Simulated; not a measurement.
# AuLi2Sb, a composed functional: a self-consistent calculation at fixed positions

Program: an electronic-structure code (development build), plane waves with its own PAW datasets. The cell is strained, with displaced atoms. It was generated, and needn't be a real material.

## Input

Lengths are in Å, energies in eV and positions fractional. Keys for the starting density, mixing and convergence are left out.

```yaml
crystal:
  lattice:
    - [-0.0065, 3.224195, 3.245471]
    - [3.221327, 0.014879, 3.224092]
    - [3.180236, 3.161725, 0.055969]
  atoms:
    - { symbol: Au, position: [0.779393, 0.745182, 0.720593] }
    - { symbol: Li, position: [0.510206, 0.488319, 0.504803] }
    - { symbol: Sb, position: [0.02744, 0.976545, 0.986472] }
    - { symbol: Li, position: [0.250357, 0.21342, 0.266913] }
kpoints:
  mp_grid: { grid: [3, 3, 3], shift: [0, 0, 0] }
magnetization:
  spin_polarized: false
scf:
  occupations: { method: fermi_dirac }
hamiltonian:
  pseudopotentials: { kind: paw }
  xc: { preset: r2scan0, exx: 0.169 }
basis:
  ecutwfc: 500
```

## Result

The hybrid ran on the mesh above. Its free energy and density were then corrected to a 5×5×5 mesh, by adding the change that an r2SCAN run showed between the two meshes.

- Free energy: -20073.0892 eV per cell, -5018.2723 eV per atom (its zero depends on the PAW datasets)
- Valence electrons: 40
- k-points at the start of the run: 14
- Spin: not polarised

Electrons near each atom are the smooth valence density's integral over a sphere (radii in Å: Au 1.40, Li 1.40, Sb 1.40). The spheres may overlap, only waves up to 11 Å⁻¹ are summed, and the values aren't ionic charges.

| Atom | Electrons |
|---|---|
| Au 1 | 18.01 |
| Li 2 | 2.75 |
| Sb 3 | 13.31 |
| Li 4 | 2.81 |

Long-wave Fourier components of the smooth valence density, as the integral over the cell of the density times exp(-iG·r), in electrons:

| h k l | d, Å | Re | Im |
|---|---|---|---|
| 1 0 0 | 3.728 | 10.8 | 9.85 |
| 1 1 1 | 3.718 | 8.51 | -11.1 |
| 0 1 0 | 3.695 | 8.27 | 13.1 |
| 0 0 1 | 3.632 | 5.45 | 12.3 |
| 1 1 0 | 3.206 | -2.82 | 1.24 |
| 0 1 1 | 3.204 | -2.98 | -0.63 |
| 1 0 1 | 3.185 | -3.03 | -0.79 |
| 2 1 1 | 2.287 | 18.4 | -2.03 |
| 1 2 1 | 2.279 | 18.2 | 2.52 |
| 1 -1 0 | 2.276 | 17.9 | -4.52 |
| 1 0 -1 | 2.254 | 17.4 | -4.65 |
| 1 1 2 | 2.242 | 17.9 | 2.70 |
| 0 1 -1 | 2.232 | 17.8 | -0.22 |
| 2 2 1 | 1.948 | 5.51 | 5.46 |

This state isn't known to be the ground state.
